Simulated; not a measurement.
# AsZr2Ti, PBE: a self-consistent calculation at fixed positions

Program: an electronic-structure code (development build), plane waves with its own PAW datasets. The system is an isolated atom, molecule or cluster in a periodic box.

## Input

Lengths are in Å, energies in eV and positions fractional. Keys for the starting density, mixing and convergence are left out.

```yaml
crystal:
  lattice:
    - [12.640603, 0.0, 0.0]
    - [0.0, 12.640603, 0.0]
    - [0.0, 0.0, 12.640603]
  atoms:
    - { symbol: As, position: [0.5, 0.5, 0.5] }
    - { symbol: Zr, position: [0.650335089, 0.650335089, 0.442807861] }
    - { symbol: Zr, position: [0.349664911, 0.349664911, 0.442807861] }
    - { symbol: Ti, position: [0.650335089, 0.5, 0.652883951], spin: 1 }
kpoints:
  mp_grid: { grid: [1, 1, 1], shift: [0.0, 0.0, 0.0] }
magnetization:
  spin_polarized: true
scf:
  occupations: { method: fermi_dirac }
hamiltonian:
  pseudopotentials: { kind: paw }
  xc: pbe
basis:
  ecutwfc: 420
```

## Result

- Free energy: -15711.1264 eV per cell, -3927.7816 eV per atom (its zero depends on the PAW datasets)
- Energy extrapolated to zero smearing: -15710.9852 eV per cell
- Valence electrons: 51
- k-points at the start of the run: 1
- Spin: collinear
- Total spin moment of the cell: about 7.0 μB

Electrons near each atom are the smooth valence density's integral over a sphere (radii in Å: As 1.40, Zr 1.40, Ti 1.40). The spheres may overlap, only waves up to 11 Å⁻¹ are summed, and the values aren't ionic charges. The spin moments are the program's own, from other spheres that don't overlap.

| Atom | Electrons | Spin moment, μB |
|---|---|---|
| As 1 | 13.95 | -0.15 |
| Zr 2 | 9.80 | 0.93 |
| Zr 3 | 9.87 | 1.44 |
| Ti 4 | 10.49 | 1.72 |

Long-wave Fourier components of the smooth valence density, as its integral over the cell times exp(-iG·r), in electrons:

| h k l | d, Å | Re | Im |
|---|---|---|---|
| 0 0 1 | 12.641 | -42.7 | 1.50 |
| 0 1 0 | 12.641 | -39.6 | 0.10 |
| 1 0 0 | 12.641 | -34.9 | 9.30 |
| 0 1 1 | 8.938 | 32.6 | -4.60 |
| 0 1 -1 | 8.938 | 32.9 | 4.49 |
| 1 0 1 | 8.938 | 22.8 | -6.14 |
| 1 0 -1 | 8.938 | 37.4 | -4.39 |
| 1 1 0 | 8.938 | 14.3 | -9.00 |
| 1 -1 0 | 8.938 | 42.4 | -8.96 |
| 1 1 1 | 7.298 | -4.75 | 12.3 |
| 1 1 -1 | 7.298 | -18.9 | -2.07 |
| 1 -1 1 | 7.298 | -29.9 | 3.17 |
| 1 -1 -1 | 7.298 | -43.8 | 7.00 |
| 0 0 2 | 6.320 | 25.1 | 2.86 |

This state isn't known to be the ground state.
